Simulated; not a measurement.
# MnZr2O2H4, PBE: a self-consistent calculation at fixed positions

Program: an electronic-structure code (development build), plane waves with its own PAW datasets. The cell is a known structure type with other elements put in, at an estimated volume. It was generated, and needn't be a real material.

## Input

Lengths are in Å, energies in eV and positions fractional. Keys for the starting density, mixing and convergence are left out.

```yaml
crystal:
  lattice:
    - [3.441447, 4.087561, 0.0]
    - [3.441447, -4.087561, 0.0]
    - [0.516881, 0.0, -3.389721]
  atoms:
    - { symbol: Mn, position: [0.0, 0.0, 0.0] }
    - { symbol: Zr, position: [0.24089, 0.24089, 0.4415] }
    - { symbol: Zr, position: [0.75911, 0.75911, 0.5585] }
    - { symbol: O, position: [0.24432, 0.75568, 0.0] }
    - { symbol: O, position: [0.75568, 0.24432, 0.0] }
    - { symbol: H, position: [0.408189, 0.786764, 0.889308] }
    - { symbol: H, position: [0.213236, 0.591811, 0.110692] }
    - { symbol: H, position: [0.591811, 0.213236, 0.110692] }
    - { symbol: H, position: [0.786764, 0.408189, 0.889308] }
kpoints:
  mp_grid: { grid: [4, 4, 5], shift: [0.0, 0.0, 0.5] }
magnetization:
  spin_polarized: false
scf:
  occupations: { method: fermi_dirac, width: 0.0476 }
  lower_state_search: "off"
hamiltonian:
  pseudopotentials: { kind: paw }
  xc: pbe
basis:
  ecutwfc: 420
```

## Result

- Free energy: -13456.4152 eV per cell, -1495.1572 eV per atom (its zero depends on the PAW datasets)
- Energy extrapolated to zero smearing: -13456.3984 eV per cell
- Valence electrons: 55
- k-points at the start of the run: 27
- Spin: not polarised

Electrons near each atom are the smooth valence density's integral over a sphere (radii in Å: Mn 1.40, Zr 1.40, O 0.95, H 0.66). The spheres may overlap, only waves up to 11 Å⁻¹ are summed, and the values aren't ionic charges.

| Atom | Electrons |
|---|---|
| Mn 1 | 15.60 |
| Zr 2 | 10.33 |
| Zr 3 | 10.33 |
| O 4 | 6.13 |
| O 5 | 6.13 |
| H 6 | 1.28 |
| H 7 | 1.28 |
| H 8 | 1.28 |
| H 9 | 1.28 |

Long-wave Fourier components of the smooth valence density, as its integral over the cell times exp(-iG·r), in electrons:

| h k l | d, Å | Re | Im |
|---|---|---|---|
| 0 1 0 | 5.230 | 13.8 | 0.00 |
| 1 0 0 | 5.230 | 13.8 | 0.00 |
| 1 -1 0 | 4.088 | 16.2 | 0.00 |
| 1 1 0 | 3.402 | 8.05 | 0.00 |
| 0 0 1 | 3.390 | 9.99 | 0.00 |
| 0 1 1 | 3.008 | 5.02 | 0.00 |
| 1 0 1 | 3.008 | 5.02 | 0.00 |
| 0 1 -1 | 2.705 | 12.9 | 0.00 |
| 1 0 -1 | 2.705 | 12.9 | 0.00 |
| 0 2 0 | 2.615 | -9.02 | 0.00 |
| 2 0 0 | 2.615 | -9.02 | 0.00 |
| 1 -1 1 | 2.609 | -8.75 | 0.00 |
| 1 -1 -1 | 2.609 | -8.75 | 0.00 |
| 1 1 1 | 2.606 | 27.7 | 0.00 |

This state isn't known to be the ground state.
